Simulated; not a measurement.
# BaMg4Si3, r2SCAN: a self-consistent calculation at fixed positions

Program: an electronic-structure code (development build), plane waves with its own PAW datasets. The cell matches entry 4322259 of the Crystallography Open Database, at 1.030 times its volume per atom.

## Input

Lengths are in Å, energies in eV and positions fractional. Keys for the starting density, mixing and convergence are left out.

```yaml
crystal:
  lattice:
    - [4.656953, 0.0, 0.0]
    - [0.0, 4.656953, 0.0]
    - [0.0, 0.0, 8.699913]
  atoms:
    - { symbol: Ba, position: [0.0, 0.0, 0.0] }
    - { symbol: Mg, position: [0.0, 0.5, 0.3176] }
    - { symbol: Mg, position: [0.5, 0.0, 0.3176] }
    - { symbol: Mg, position: [0.0, 0.5, 0.6824] }
    - { symbol: Mg, position: [0.5, 0.0, 0.6824] }
    - { symbol: Si, position: [0.0, 0.0, 0.5] }
    - { symbol: Si, position: [0.5, 0.5, 0.1427] }
    - { symbol: Si, position: [0.5, 0.5, 0.8573] }
kpoints:
  mp_grid: { grid: [4, 4, 2], shift: [0.0, 0.0, 0.0] }
magnetization:
  spin_polarized: false
scf:
  occupations: { method: fermi_dirac, width: 0.0198 }
  lower_state_search: "off"
hamiltonian:
  pseudopotentials: { kind: paw }
  xc: r2scan
basis:
  ecutwfc: 500
```

## Result

- Free energy: -15589.8943 eV per cell, -1948.7368 eV per atom (its zero depends on the PAW datasets)
- Energy extrapolated to zero smearing: -15589.8917 eV per cell
- Valence electrons: 62
- k-points at the start of the run: 12
- Spin: not polarised

Electrons near each atom are the smooth valence density's integral over a sphere (radii in Å: Ba 1.40, Mg 1.40, Si 1.40). The spheres may overlap, only waves up to 11 Å⁻¹ are summed, and the values aren't ionic charges.

| Atom | Electrons |
|---|---|
| Ba 1 | 7.39 |
| Mg 2 | 8.90 |
| Mg 3 | 8.90 |
| Mg 4 | 8.90 |
| Mg 5 | 8.90 |
| Si 6 | 3.27 |
| Si 7 | 3.27 |
| Si 8 | 3.27 |

Long-wave Fourier components of the smooth valence density, as its integral over the cell times exp(-iG·r), in electrons:

| h k l | d, Å | Re | Im |
|---|---|---|---|
| 0 0 1 | 8.700 | -6.05 | 0.00 |
| 0 1 0 | 4.657 | 3.60 | 0.00 |
| 1 0 0 | 4.657 | 3.60 | 0.00 |
| 0 0 2 | 4.350 | -14.7 | 0.00 |
| 0 1 1 | 4.106 | 0.52 | 0.00 |
| 0 1 -1 | 4.106 | 0.52 | 0.00 |
| 1 0 1 | 4.106 | 0.52 | 0.00 |
| 1 0 -1 | 4.106 | 0.52 | 0.00 |
| 1 1 0 | 3.293 | -21.3 | 0.00 |
| 1 -1 0 | 3.293 | -21.3 | 0.00 |
| 0 1 2 | 3.179 | 5.80 | 0.00 |
| 0 1 -2 | 3.179 | 5.80 | 0.00 |
| 1 0 2 | 3.179 | 5.80 | 0.00 |
| 1 0 -2 | 3.179 | 5.80 | 0.00 |

This state isn't known to be the ground state.
